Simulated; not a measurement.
# Cs2Fe4Se6, r2SCAN: a self-consistent calculation at fixed positions

Program: an electronic-structure code (development build), plane waves with its own PAW datasets. The cell is a known structure type with other elements put in, then strained and with its atoms displaced. It was generated, and needn't be a real material.

## Input

Lengths are in Å, energies in eV and positions fractional. Keys for the starting density, mixing and convergence are left out.

```yaml
crystal:
  lattice:
    - [5.238222, 5.940859, 0.195979]
    - [5.367885, -6.047424, -0.118036]
    - [-0.044886, -0.148622, -5.591641]
  atoms:
    - { symbol: Cs, position: [0.661118, 0.319813, 0.703896] }
    - { symbol: Cs, position: [0.386186, 0.65062, 0.321933] }
    - { symbol: Fe, position: [0.854327, 0.855952, 0.024789] }
    - { symbol: Fe, position: [0.137646, 0.133042, 0.473259] }
    - { symbol: Fe, position: [0.166248, 0.186844, 0.032687] }
    - { symbol: Fe, position: [0.853125, 0.855521, 0.491943] }
    - { symbol: Se, position: [0.120188, 0.859041, 0.777971] }
    - { symbol: Se, position: [0.897684, 0.101197, 0.262014] }
    - { symbol: Se, position: [0.654646, 0.859195, 0.78726] }
    - { symbol: Se, position: [0.398043, 0.169132, 0.261841] }
    - { symbol: Se, position: [0.846705, 0.63976, 0.229155] }
    - { symbol: Se, position: [0.157059, 0.359356, 0.74106] }
kpoints:
  mp_grid: { grid: [3, 3, 3], shift: [0.0, 0.5, 0.5] }
magnetization:
  spin_polarized: false
scf:
  occupations: { method: fermi_dirac }
  lower_state_search: "off"
hamiltonian:
  pseudopotentials: { kind: paw }
  xc: r2scan
basis:
  ecutwfc: 500
```

## Result

- Free energy: -62185.8607 eV per cell, -5182.1551 eV per atom (its zero depends on the PAW datasets)
- Energy extrapolated to zero smearing: -62185.6707 eV per cell
- Valence electrons: 178
- k-points at the start of the run: 14
- Spin: not polarised

Electrons near each atom are the smooth valence density's integral over a sphere (radii in Å: Cs 1.40, Fe 1.40, Se 1.40). The spheres may overlap, only waves up to 11 Å⁻¹ are summed, and the values aren't ionic charges.

| Atom | Electrons |
|---|---|
| Cs 1 | 6.68 |
| Cs 2 | 6.68 |
| Fe 3 | 16.53 |
| Fe 4 | 15.80 |
| Fe 5 | 15.94 |
| Fe 6 | 15.78 |
| Se 7 | 14.87 |
| Se 8 | 15.32 |
| Se 9 | 15.39 |
| Se 10 | 15.14 |
| Se 11 | 15.32 |
| Se 12 | 15.21 |

Long-wave Fourier components of the smooth valence density, as its integral over the cell times exp(-iG·r), in electrons:

| h k l | d, Å | Re | Im |
|---|---|---|---|
| 0 1 0 | 8.024 | 46.5 | -0.92 |
| 1 0 0 | 7.855 | 45.5 | 2.75 |
| 1 -1 0 | 5.987 | 70.9 | 1.66 |
| 0 0 1 | 5.585 | -0.10 | -8.36 |
| 1 1 0 | 5.302 | -32.6 | 10.6 |
| 1 0 -1 | 4.656 | -9.77 | 3.30 |
| 0 1 1 | 4.635 | -13.2 | 0.26 |
| 0 1 -1 | 4.535 | 12.4 | 8.91 |
| 1 0 1 | 4.455 | 11.9 | 0.17 |
| 1 -1 -1 | 4.196 | 17.1 | 11.6 |
| 0 2 0 | 4.012 | -34.2 | 4.25 |
| 1 -1 1 | 3.980 | -14.8 | -12.5 |
| 2 0 0 | 3.927 | -22.8 | 1.44 |
| 1 1 -1 | 3.877 | -7.86 | 0.82 |

This state isn't known to be the ground state.
